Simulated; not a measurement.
# O20Rb2Be6Sr4, r2SCAN: a self-consistent calculation at fixed positions

Program: an electronic-structure code (development build), plane waves with its own PAW datasets. The cell is a slab in vacuum. It was generated, and needn't be a real material.

## Input

Lengths are in Å, energies in eV and positions fractional. Keys for the starting density, mixing and convergence are left out.

```yaml
crystal:
  lattice:
    - [14.614808, 0.0, 0.0]
    - [-0.083874, 3.791228, 0.0]
    - [0.0, 0.0, 22.83201172]
  atoms:
    - { symbol: O, position: [0.27716, 0.060141, 0.37704948] }
    - { symbol: O, position: [0.231918, 0.087479, 0.53132984] }
    - { symbol: O, position: [0.261333, 0.53539, 0.45812896] }
    - { symbol: O, position: [0.253452, 0.560968, 0.62324075] }
    - { symbol: O, position: [0.728828, 0.016544, 0.37576788] }
    - { symbol: O, position: [0.730717, 0.042501, 0.53871942] }
    - { symbol: O, position: [0.7248, 0.556791, 0.44808566] }
    - { symbol: O, position: [0.716947, 0.495738, 0.62092784] }
    - { symbol: O, position: [0.389021, 0.978131, 0.45402058] }
    - { symbol: O, position: [0.378557, 0.051208, 0.61645469] }
    - { symbol: O, position: [0.58637, 0.026275, 0.4557273] }
    - { symbol: O, position: [0.58543, 0.013526, 0.62367919] }
    - { symbol: Rb, position: [0.498028, 0.539668, 0.37462563] }
    - { symbol: Rb, position: [0.492548, 0.544905, 0.5389342] }
    - { symbol: O, position: [0.980306, 0.013896, 0.37842604] }
    - { symbol: O, position: [0.985243, 0.046484, 0.53099701] }
    - { symbol: O, position: [0.992429, 0.554057, 0.45864107] }
    - { symbol: O, position: [0.973808, 0.461573, 0.62771568] }
    - { symbol: Be, position: [0.997277, 0.03138, 0.45714558] }
    - { symbol: Be, position: [0.992214, 0.067587, 0.61316994] }
    - { symbol: Be, position: [0.291416, 0.004484, 0.45755295] }
    - { symbol: Be, position: [0.265481, 0.012072, 0.6127244] }
    - { symbol: Be, position: [0.704927, 0.999238, 0.4697352] }
    - { symbol: Be, position: [0.70237, 0.982348, 0.60995885] }
    - { symbol: Sr, position: [0.122947, 0.513809, 0.3751972] }
    - { symbol: Sr, position: [0.139549, 0.567118, 0.53078844] }
    - { symbol: Sr, position: [0.847033, 0.536908, 0.37228432] }
    - { symbol: Sr, position: [0.825329, 0.606465, 0.54403395] }
    - { symbol: O, position: [0.122731, 0.056994, 0.46176163] }
    - { symbol: O, position: [0.101229, 0.021174, 0.6172508] }
    - { symbol: O, position: [0.848186, 0.007975, 0.46072144] }
    - { symbol: O, position: [0.845935, 0.964793, 0.62302774] }
kpoints:
  mp_grid: { grid: [2, 5, 1], shift: [0.5, 0.5, 0.0] }
magnetization:
  spin_polarized: false
scf:
  occupations: { method: fermi_dirac }
  lower_state_search: "off"
hamiltonian:
  pseudopotentials: { kind: paw }
  xc: r2scan
efield:
  axis: 3
  dipole_correction: true
basis:
  ecutwfc: 500
```

## Result

- Free energy: -32683.3970 eV per cell, -1021.3562 eV per atom (its zero depends on the PAW datasets)
- Energy extrapolated to zero smearing: -32682.6295 eV per cell
- Valence electrons: 190
- k-points at the start of the run: 5
- Spin: not polarised

Electrons near each atom are the smooth valence density's integral over a sphere (radii in Å: O 0.95, Rb 1.40, Be 1.31, Sr 1.40). The spheres may overlap, only waves up to 11 Å⁻¹ are summed, and the values aren't ionic charges.

| Atom | Electrons |
|---|---|
| O 1 | 5.38 |
| O 2 | 5.52 |
| O 3 | 5.44 |
| O 4 | 5.40 |
| O 5 | 5.38 |
| O 6 | 5.74 |
| O 7 | 5.44 |
| O 8 | 5.40 |
| O 9 | 5.54 |
| O 10 | 5.34 |
| O 11 | 5.41 |
| O 12 | 5.31 |
| Rb 13 | 7.44 |
| Rb 14 | 7.45 |
| O 15 | 5.55 |
| O 16 | 5.50 |
| O 17 | 5.50 |
| O 18 | 5.43 |
| Be 19 | 3.06 |
| Be 20 | 3.40 |
| Be 21 | 3.76 |
| Be 22 | 2.58 |
| Be 23 | 3.05 |
| Be 24 | 2.74 |
| Sr 25 | 7.96 |
| Sr 26 | 8.22 |
| Sr 27 | 8.03 |
| Sr 28 | 8.31 |
| O 29 | 5.54 |
| O 30 | 5.46 |
| O 31 | 5.42 |
| O 32 | 5.36 |

Long-wave Fourier components of the smooth valence density, as its integral over the cell times exp(-iG·r), in electrons:

| h k l | d, Å | Re | Im |
|---|---|---|---|
| 0 0 1 | 22.832 | -159 | -1.95 |
| 1 0 0 | 14.611 | 23.3 | 4.52 |
| 1 0 1 | 12.307 | -20.0 | -4.47 |
| 1 0 -1 | 12.307 | -19.0 | -1.57 |
| 0 0 2 | 11.416 | 83.1 | 2.66 |
| 1 0 2 | 8.996 | 11.4 | 1.19 |
| 1 0 -2 | 8.996 | 9.25 | -2.19 |
| 0 0 3 | 7.611 | -5.09 | -2.59 |
| 2 0 0 | 7.306 | -13.6 | -0.96 |
| 2 0 1 | 6.958 | 13.1 | -0.24 |
| 2 0 -1 | 6.958 | 10.8 | 3.51 |
| 1 0 3 | 6.750 | -3.06 | 3.53 |
| 1 0 -3 | 6.750 | 0.23 | 4.13 |
| 2 0 2 | 6.154 | -9.37 | -0.29 |

This state isn't known to be the ground state.
